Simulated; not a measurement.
# In2ZnF4, r2SCAN0: a self-consistent calculation at fixed positions

Program: an electronic-structure code (development build), plane waves with its own PAW datasets. The cell is a known structure type with other elements put in, at an estimated volume. It was generated, and needn't be a real material.

## Input

Lengths are in Å, energies in eV and positions fractional. Keys for the starting density, mixing and convergence are left out.

```yaml
crystal:
  lattice:
    - [0.0, 4.969145, 0.0]
    - [4.969145, 0.0, 0.0]
    - [2.484572, 2.484572, -4.967521]
  atoms:
    - { symbol: In, position: [0.5, 0.5, 0.0] }
    - { symbol: In, position: [0.75, 0.25, 0.5] }
    - { symbol: Zn, position: [0.0, 0.0, 0.0] }
    - { symbol: F, position: [0.375, 0.375, 0.75] }
    - { symbol: F, position: [0.625, 0.125, 0.25] }
    - { symbol: F, position: [0.875, 0.875, 0.75] }
    - { symbol: F, position: [0.125, 0.625, 0.25] }
kpoints:
  mp_grid: { grid: [3, 3, 2], shift: [0, 0, 0] }
magnetization:
  spin_polarized: false
scf:
  occupations: { method: gaussian, width: 0.014 }
hamiltonian:
  pseudopotentials: { kind: paw }
  xc: r2scan0
basis:
  ecutwfc: 500
```

## Result

The hybrid ran on the mesh above. Its free energy and density were then corrected to a 4×4×4 mesh, by adding the change that an r2SCAN run showed between the two meshes.

- Free energy: -17783.3404 eV per cell, -2540.4772 eV per atom (its zero depends on the PAW datasets)
- Valence electrons: 66
- k-points at the start of the run: 10
- Spin: not polarised

Electrons near each atom are the smooth valence density's integral over a sphere (radii in Å: In 1.40, Zn 1.40, F 0.96). The spheres may overlap, only waves up to 11 Å⁻¹ are summed, and the values aren't ionic charges.

| Atom | Electrons |
|---|---|
| In 1 | 11.47 |
| In 2 | 11.48 |
| Zn 3 | 10.98 |
| F 4 | 6.78 |
| F 5 | 6.77 |
| F 6 | 6.78 |
| F 7 | 6.77 |

Long-wave Fourier components of the smooth valence density, as its integral over the cell times exp(-iG·r), in electrons:

| h k l | d, Å | Re | Im |
|---|---|---|---|
| 0 0 1 | 4.968 | 10.1 | 0.01 |
| 0 1 0 | 4.444 | 0.12 | -9.65 |
| 0 1 1 | 4.444 | 0.12 | 9.65 |
| 1 0 0 | 4.444 | 0.12 | 9.65 |
| 1 0 1 | 4.444 | 0.12 | -9.65 |
| 1 1 1 | 3.514 | 8.95 | 0.00 |
| 1 -1 0 | 3.514 | 8.93 | 0.00 |
| 1 1 0 | 2.869 | 22.8 | 21.4 |
| 1 1 2 | 2.869 | 22.8 | -21.4 |
| 1 -1 1 | 2.869 | 22.7 | 21.4 |
| 1 -1 -1 | 2.869 | 22.7 | -21.4 |
| 0 1 2 | 2.756 | 1.03 | -6.92 |
| 0 1 -1 | 2.756 | 1.03 | 6.92 |
| 1 0 2 | 2.756 | 1.02 | 6.92 |

This state isn't known to be the ground state.
